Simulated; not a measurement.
# TlSe4Cs3, r2SCAN: a self-consistent calculation at fixed positions

Program: an electronic-structure code (development build), plane waves with its own PAW datasets. The cell is a known structure type with other elements put in, at an estimated volume. It was generated, and needn't be a real material.

## Input

Lengths are in Å, energies in eV and positions fractional. Keys for the starting density, mixing and convergence are left out.

```yaml
crystal:
  lattice:
    - [-4.262766, 4.262766, 4.262766]
    - [4.262766, -4.262766, 4.262766]
    - [4.262766, 4.262766, -4.262766]
  atoms:
    - { symbol: Tl, position: [0.0, 0.0, 0.0] }
    - { symbol: Se, position: [0.3804, 0.3804, 0.3804] }
    - { symbol: Se, position: [0.6196, 0.0, 0.0] }
    - { symbol: Se, position: [0.0, 0.0, 0.6196] }
    - { symbol: Se, position: [0.0, 0.6196, 0.0] }
    - { symbol: Cs, position: [0.0, 0.5, 0.5] }
    - { symbol: Cs, position: [0.5, 0.0, 0.5] }
    - { symbol: Cs, position: [0.5, 0.5, 0.0] }
kpoints:
  mp_grid: { grid: [3, 3, 3], shift: [0.5, 0.5, 0.5] }
magnetization:
  spin_polarized: false
scf:
  occupations: { method: fermi_dirac }
  lower_state_search: "off"
hamiltonian:
  pseudopotentials: { kind: paw }
  xc: r2scan
basis:
  ecutwfc: 500
```

## Result

- Free energy: -50434.6650 eV per cell, -6304.3331 eV per atom (its zero depends on the PAW datasets)
- Energy extrapolated to zero smearing: -50434.4682 eV per cell
- Valence electrons: 104
- k-points at the start of the run: 4
- Spin: not polarised

Electrons near each atom are the smooth valence density's integral over a sphere (radii in Å: Tl 1.40, Se 1.40, Cs 1.40). The spheres may overlap, only waves up to 11 Å⁻¹ are summed, and the values aren't ionic charges.

| Atom | Electrons |
|---|---|
| Tl 1 | 11.16 |
| Se 2 | 14.82 |
| Se 3 | 14.82 |
| Se 4 | 14.82 |
| Se 5 | 14.82 |
| Cs 6 | 6.68 |
| Cs 7 | 6.68 |
| Cs 8 | 6.68 |

Long-wave Fourier components of the smooth valence density, as its integral over the cell times exp(-iG·r), in electrons:

| h k l | d, Å | Re | Im |
|---|---|---|---|
| 0 0 1 | 6.029 | 12.0 | 0.00 |
| 0 1 0 | 6.029 | 12.0 | 0.00 |
| 0 1 -1 | 6.029 | 12.0 | 0.00 |
| 1 0 0 | 6.029 | 12.0 | 0.00 |
| 1 0 -1 | 6.029 | 12.0 | 0.00 |
| 1 -1 0 | 6.029 | 12.0 | 0.00 |
| 1 1 -1 | 4.263 | -14.1 | 0.00 |
| 1 -1 1 | 4.263 | -14.1 | 0.00 |
| 1 -1 -1 | 4.263 | -14.1 | 0.00 |
| 0 1 1 | 3.481 | -0.68 | 28.2 |
| 0 1 -2 | 3.481 | -0.68 | 28.2 |
| 0 2 -1 | 3.481 | -0.68 | -28.2 |
| 1 0 1 | 3.481 | -0.68 | 28.2 |
| 1 0 -2 | 3.481 | -0.68 | 28.2 |

This state isn't known to be the ground state.
